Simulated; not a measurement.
# Ni2Sn2Ti2, a composed functional: a self-consistent calculation at fixed positions

Program: an electronic-structure code (development build), plane waves with its own PAW datasets. The cell is strained, with displaced atoms. It was generated, and needn't be a real material.

## Input

Lengths are in Å, energies in eV and positions fractional. Keys for the starting density, mixing and convergence are left out.

```yaml
crystal:
  lattice:
    - [-2.901433, 0.030103, 3.025908]
    - [2.818454, -0.018714, 2.94293]
    - [-0.048817, 5.932429, 0.011388]
  atoms:
    - { symbol: Ni, position: [0.026088, 0.015222, 0.487477] }
    - { symbol: Ni, position: [0.493197, 0.507933, 0.003047] }
    - { symbol: Sn, position: [0.008735, 0.485052, 0.250649] }
    - { symbol: Sn, position: [0.519154, 0.00353, 0.76052] }
    - { symbol: Ti, position: [0.989768, 0.996013, 0.991231] }
    - { symbol: Ti, position: [0.494959, 0.480509, 0.491444] }
kpoints:
  mp_grid: { grid: [3, 3, 2], shift: [0, 0, 0] }
magnetization:
  spin_polarized: false
scf:
  occupations: { method: fermi_dirac }
hamiltonian:
  pseudopotentials: { kind: paw }
  xc: { preset: r2scan0, exx: 0.177 }
basis:
  ecutwfc: 500
```

## Result

The hybrid ran on the mesh above. Its free energy and density were then corrected to a 4×5×3 mesh, by adding the change that an r2SCAN run showed between the two meshes.

- Free energy: -28768.1579 eV per cell, -4794.6930 eV per atom (its zero depends on the PAW datasets)
- Valence electrons: 88
- k-points at the start of the run: 10
- Spin: not polarised

Electrons near each atom are the smooth valence density's integral over a sphere (radii in Å: Ni 1.38, Sn 1.40, Ti 1.40). The spheres may overlap, only waves up to 11 Å⁻¹ are summed, and the values aren't ionic charges.

| Atom | Electrons |
|---|---|
| Ni 1 | 17.88 |
| Ni 2 | 17.92 |
| Sn 3 | 12.97 |
| Sn 4 | 12.94 |
| Ti 5 | 11.00 |
| Ti 6 | 10.92 |

Long-wave Fourier components of the smooth valence density, as the integral over the cell of the density times exp(-iG·r), in electrons:

| h k l | d, Å | Re | Im |
|---|---|---|---|
| 0 0 1 | 5.932 | 0.80 | -1.65 |
| 1 0 0 | 4.188 | -0.14 | -2.24 |
| 0 1 0 | 4.071 | 0.07 | -2.77 |
| 1 0 1 | 3.445 | -15.5 | -15.5 |
| 1 0 -1 | 3.398 | -11.7 | 20.5 |
| 0 1 -1 | 3.372 | -11.7 | -14.6 |
| 0 1 1 | 3.342 | -13.2 | 21.0 |
| 1 1 0 | 2.983 | 24.8 | -1.03 |
| 0 0 2 | 2.966 | 25.1 | 4.31 |
| 1 -1 0 | 2.859 | 24.8 | 1.93 |
| 1 1 1 | 2.669 | -1.52 | 1.72 |
| 1 1 -1 | 2.662 | 1.69 | 4.00 |
| 1 -1 1 | 2.592 | -0.12 | 1.64 |
| 1 -1 -1 | 2.559 | -0.66 | 4.14 |

This state isn't known to be the ground state. Spin polarisation was switched off, and a magnetic state may lie much lower.
